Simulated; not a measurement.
# Pb2V2O6, r2SCAN +U: a self-consistent calculation at fixed positions

Program: an electronic-structure code (development build), plane waves with its own PAW datasets. The cell matches entry 4004041 of the Crystallography Open Database, at 1.043 times its volume per atom.

## Input

Lengths are in Å, energies in eV and positions fractional. Keys for the starting density, mixing and convergence are left out.

```yaml
crystal:
  lattice:
    - [3.85670106, 0.0, 4.71519018]
    - [0.0, 3.85670106, 0.0]
    - [3.85670106, 0.0, -4.71519018]
  atoms:
    - { symbol: Pb, position: [0.0, 0.0, 0.0] }
    - { symbol: Pb, position: [0.5, 0.0, 0.5] }
    - { symbol: V, position: [0.03385, 0.5, 0.46615] }
    - { symbol: V, position: [0.53385, 0.5, 0.96615] }
    - { symbol: O, position: [0.35435, 0.5, 0.14565] }
    - { symbol: O, position: [0.85435, 0.5, 0.64565] }
    - { symbol: O, position: [0.09595, 0.0, 0.40405] }
    - { symbol: O, position: [0.59595, 0.0, 0.90405] }
    - { symbol: O, position: [0.34595, 0.5, 0.65405] }
    - { symbol: O, position: [0.84595, 0.5, 0.15405] }
kpoints:
  mp_grid: { grid: [3, 5, 3], shift: [0.5, 0.5, 0.5] }
magnetization:
  spin_polarized: true
scf:
  occupations: { method: fermi_dirac }
hamiltonian:
  pseudopotentials: { kind: paw }
  xc: r2scan
  hubbard:
    projectors: all-electron-ortho-atomic
    sites:
      - { species: V, l: d, u_eff: 4.89 }
      - { species: O, l: p, u_eff: 1.65 }
basis:
  ecutwfc: 500
```

## Result

- Free energy: -33080.8945 eV per cell, -3308.0895 eV per atom (its zero depends on the PAW datasets)
- Energy extrapolated to zero smearing: -33080.8945 eV per cell
- Valence electrons: 90
- k-points at the start of the run: 23 (the crystal's symmetry wasn't imposed)
- Spin: collinear
- Total spin moment of the cell: about 0.0 μB

Electrons near each atom are the smooth valence density's integral over a sphere (radii in Å: Pb 1.40, V 1.40, O 0.95). The spheres may overlap, only waves up to 11 Å⁻¹ are summed, and the values aren't ionic charges. The spin moments are the program's own, from other spheres that don't overlap.

| Atom | Electrons | Spin moment, μB |
|---|---|---|
| Pb 1 | 11.86 | 0.00 |
| Pb 2 | 11.86 | 0.00 |
| V 3 | 12.99 | -0.84 |
| V 4 | 12.99 | 0.84 |
| O 5 | 5.73 | -0.15 |
| O 6 | 5.73 | 0.15 |
| O 7 | 5.76 | 0.02 |
| O 8 | 5.76 | -0.02 |
| O 9 | 5.76 | 0.00 |
| O 10 | 5.76 | 0.00 |

Long-wave Fourier components of the smooth valence density, as its integral over the cell times exp(-iG·r), in electrons:

| h k l | d, Å | Re | Im |
|---|---|---|---|
| 1 0 -1 | 4.715 | -3.07 | 18.2 |
| 0 1 0 | 3.857 | -10.4 | 0.00 |
| 1 0 1 | 3.857 | -10.4 | 0.00 |
| 0 0 2 | 2.985 | 27.3 | -2.02 |
| 1 1 -1 | 2.985 | 27.3 | 2.02 |
| 1 -1 -1 | 2.985 | 27.3 | 2.02 |
| 2 0 0 | 2.985 | 27.3 | 2.02 |
| 1 1 1 | 2.727 | 19.9 | 0.00 |
| 1 -1 1 | 2.727 | 19.9 | 0.00 |
| 0 1 2 | 2.361 | 6.25 | 15.9 |
| 0 1 -2 | 2.361 | 6.25 | -15.9 |
| 2 1 0 | 2.361 | 6.25 | -15.9 |
| 2 -1 0 | 2.361 | 6.25 | -15.9 |
| 2 0 -2 | 2.358 | 2.44 | -24.0 |

This state isn't known to be the ground state.
